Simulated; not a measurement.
# Mo, r2SCAN: a self-consistent calculation at fixed positions

Program: an electronic-structure code (development build), plane waves with its own PAW datasets. The system is an isolated atom, molecule or cluster in a periodic box.

## Input

Lengths are in Å, energies in eV and positions fractional. Keys for the starting density, mixing and convergence are left out.

```yaml
crystal:
  lattice:
    - [10.174549, 0.0, 0.0]
    - [0.0, 8.89121, 0.0]
    - [0.0, 0.0, 11.801504]
  atoms:
    - { symbol: Mo, position: [0.616371, 0.693742, 0.655489] }
kpoints:
  mp_grid: { grid: [1, 1, 1], shift: [0.0, 0.0, 0.0] }
magnetization:
  spin_polarized: false
scf:
  occupations: { method: fermi_dirac }
  lower_state_search: "off"
hamiltonian:
  pseudopotentials: { kind: paw }
  xc: r2scan
basis:
  ecutwfc: 500
```

## Result

- Free energy: -4956.5566 eV per cell, -4956.5566 eV per atom (its zero depends on the PAW datasets)
- Energy extrapolated to zero smearing: -4956.1465 eV per cell
- Valence electrons: 14
- k-points at the start of the run: 1
- Spin: not polarised

Electrons near each atom are the smooth valence density's integral over a sphere (radii in Å: Mo 1.40). The spheres may overlap, only waves up to 11 Å⁻¹ are summed, and the values aren't ionic charges.

| Atom | Electrons |
|---|---|
| Mo 1 | 12.06 |

Long-wave Fourier components of the smooth valence density, as its integral over the cell times exp(-iG·r), in electrons:

| h k l | d, Å | Re | Im |
|---|---|---|---|
| 0 0 1 | 11.802 | -7.45 | 11.0 |
| 1 0 0 | 10.175 | -9.75 | 8.75 |
| 0 1 0 | 8.891 | -4.44 | 12.0 |
| 1 0 1 | 7.706 | -1.71 | -12.4 |
| 1 0 -1 | 7.706 | 12.1 | 3.04 |
| 0 1 1 | 7.101 | -7.16 | -9.95 |
| 0 1 -1 | 7.101 | 11.9 | -2.92 |
| 1 1 0 | 6.695 | -4.45 | -11.2 |
| 1 -1 0 | 6.695 | 10.7 | 5.64 |
| 0 0 2 | 5.901 | -4.35 | -10.8 |
| 1 1 1 | 5.823 | 11.3 | 2.48 |
| 1 1 -1 | 5.823 | -6.52 | 9.55 |
| 1 -1 1 | 5.823 | -10.2 | 5.45 |
| 1 -1 -1 | 5.823 | -1.24 | -11.5 |

A later search on this cell and these settings reached a state 417 meV per atom lower, so the state above isn't the ground state.
